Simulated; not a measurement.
# Si2Mo2GdB, r2SCAN: a self-consistent calculation at fixed positions

Program: an electronic-structure code (development build), plane waves with its own PAW datasets. The cell is a known structure type with other elements put in, then strained and with its atoms displaced. It was generated, and needn't be a real material.

## Input

Lengths are in Å, energies in eV and positions fractional. Keys for the starting density, mixing and convergence are left out.

```yaml
crystal:
  lattice:
    - [4.359516, 0.003078, -0.07146]
    - [0.003078, 4.14075, -0.057815]
    - [-0.091732, -0.074217, 5.438067]
  atoms:
    - { symbol: Si, position: [0.517399, 0.495998, 0.264779] }
    - { symbol: Si, position: [0.499662, 0.524496, 0.713915] }
    - { symbol: Mo, position: [0.011733, 0.515308, 0.008918] }
    - { symbol: Mo, position: [0.502054, 0.032887, 0.008347] }
    - { symbol: Gd, position: [0.982571, 0.996117, 0.509386] }
    - { symbol: B, position: [0.988558, 0.994843, 0.999049] }
kpoints:
  mp_grid: { grid: [4, 4, 4], shift: [0.0, 0.5, 0.5] }
magnetization:
  spin_polarized: true
scf:
  occupations: { method: gaussian, width: 0.1444 }
hamiltonian:
  pseudopotentials: { kind: paw }
  xc: r2scan
basis:
  ecutwfc: 500
```

## Result

- Free energy: -20718.5242 eV per cell, -3453.0874 eV per atom (its zero depends on the PAW datasets)
- Energy extrapolated to zero smearing: -20718.5128 eV per cell
- Valence electrons: 57
- k-points at the start of the run: 32
- Spin: collinear
- Total spin moment of the cell: about 6.9 μB

Electrons near each atom are the smooth valence density's integral over a sphere (radii in Å: Si 1.40, Mo 1.40, Gd 1.40, B 1.15). The spheres may overlap, only waves up to 11 Å⁻¹ are summed, and the values aren't ionic charges. The spin moments are the program's own, from other spheres that don't overlap.

| Atom | Electrons | Spin moment, μB |
|---|---|---|
| Si 1 | 3.75 | -0.01 |
| Si 2 | 3.51 | -0.02 |
| Mo 3 | 13.01 | -0.07 |
| Mo 4 | 12.99 | -0.05 |
| Gd 5 | 15.66 | 6.98 |
| B 6 | 3.31 | -0.01 |

Long-wave Fourier components of the smooth valence density, as its integral over the cell times exp(-iG·r), in electrons:

| h k l | d, Å | Re | Im |
|---|---|---|---|
| 0 0 1 | 5.434 | 9.87 | -0.44 |
| 1 0 0 | 4.358 | 11.0 | 1.24 |
| 0 1 0 | 4.140 | 10.7 | -0.45 |
| 1 0 -1 | 3.456 | -9.42 | -2.42 |
| 1 0 1 | 3.346 | -9.11 | -0.97 |
| 0 1 -1 | 3.338 | -9.03 | -1.99 |
| 0 1 1 | 3.250 | -9.48 | -0.42 |
| 1 1 0 | 3.002 | -1.29 | 4.35 |
| 1 -1 0 | 3.000 | -1.40 | -0.74 |
| 0 0 2 | 2.717 | 22.8 | -2.82 |
| 1 1 -1 | 2.677 | -21.7 | 0.33 |
| 1 -1 -1 | 2.630 | -20.9 | -3.41 |
| 1 -1 1 | 2.623 | -21.5 | -0.95 |
| 1 1 1 | 2.582 | -20.4 | 2.66 |

This state isn't known to be the ground state.
